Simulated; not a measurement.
# IrSn2, HSE06: a self-consistent calculation at fixed positions

Program: an electronic-structure code (development build), plane waves with its own PAW datasets. The cell matches entry 9009019 of the Crystallography Open Database, at 1.039 times its volume per atom.

## Input

Lengths are in Å, energies in eV and positions fractional. Keys for the starting density, mixing and convergence are left out.

```yaml
crystal:
  lattice:
    - [0.0, 3.21003529, 3.21003529]
    - [3.21003529, 0.0, 3.21003529]
    - [3.21003529, 3.21003529, 0.0]
  atoms:
    - { symbol: Ir, position: [0.0, 0.0, 0.0], spin: 1.0 }
    - { symbol: Sn, position: [0.25, 0.25, 0.25] }
    - { symbol: Sn, position: [0.75, 0.75, 0.75] }
kpoints:
  mp_grid: { grid: [3, 3, 3], shift: [0, 0, 0] }
magnetization:
  spin_polarized: true
scf:
  occupations: { method: fermi_dirac }
hamiltonian:
  pseudopotentials: { kind: paw }
  xc: hse06
basis:
  ecutwfc: 420
```

## Result

The hybrid ran on the mesh above. Its free energy and density were then corrected to a 5×5×5 mesh, by adding the change that a PBE run showed between the two meshes.

- Free energy: -23994.8021 eV per cell, -7998.2674 eV per atom (its zero depends on the PAW datasets)
- Valence electrons: 45
- k-points at the start of the run: 4
- Spin: collinear, with every site's spin moment under 0.01 μB

Electrons near each atom are the smooth valence density's integral over a sphere (radii in Å: Ir 1.40, Sn 1.40). The spheres may overlap, only waves up to 11 Å⁻¹ are summed, and the values aren't ionic charges.

| Atom | Electrons |
|---|---|
| Ir 1 | 16.11 |
| Sn 2 | 12.27 |
| Sn 3 | 12.27 |

Long-wave Fourier components of the smooth valence density, as its integral over the cell times exp(-iG·r), in electrons:

| h k l | d, Å | Re | Im |
|---|---|---|---|
| 0 0 1 | 3.707 | 12.0 | 0.00 |
| 0 1 0 | 3.707 | 12.0 | 0.00 |
| 1 0 0 | 3.707 | 12.0 | 0.00 |
| 1 1 1 | 3.707 | 12.0 | 0.00 |
| 0 1 1 | 3.210 | -6.53 | 0.00 |
| 1 0 1 | 3.210 | -6.53 | 0.00 |
| 1 1 0 | 3.210 | -6.53 | 0.00 |
| 0 1 -1 | 2.270 | 19.2 | 0.00 |
| 1 0 -1 | 2.270 | 19.2 | 0.00 |
| 1 1 2 | 2.270 | 19.2 | 0.00 |
| 1 2 1 | 2.270 | 19.2 | 0.00 |
| 1 -1 0 | 2.270 | 19.2 | 0.00 |
| 2 1 1 | 2.270 | 19.2 | 0.00 |
| 0 1 2 | 1.936 | 5.23 | 0.00 |

This state isn't known to be the ground state.
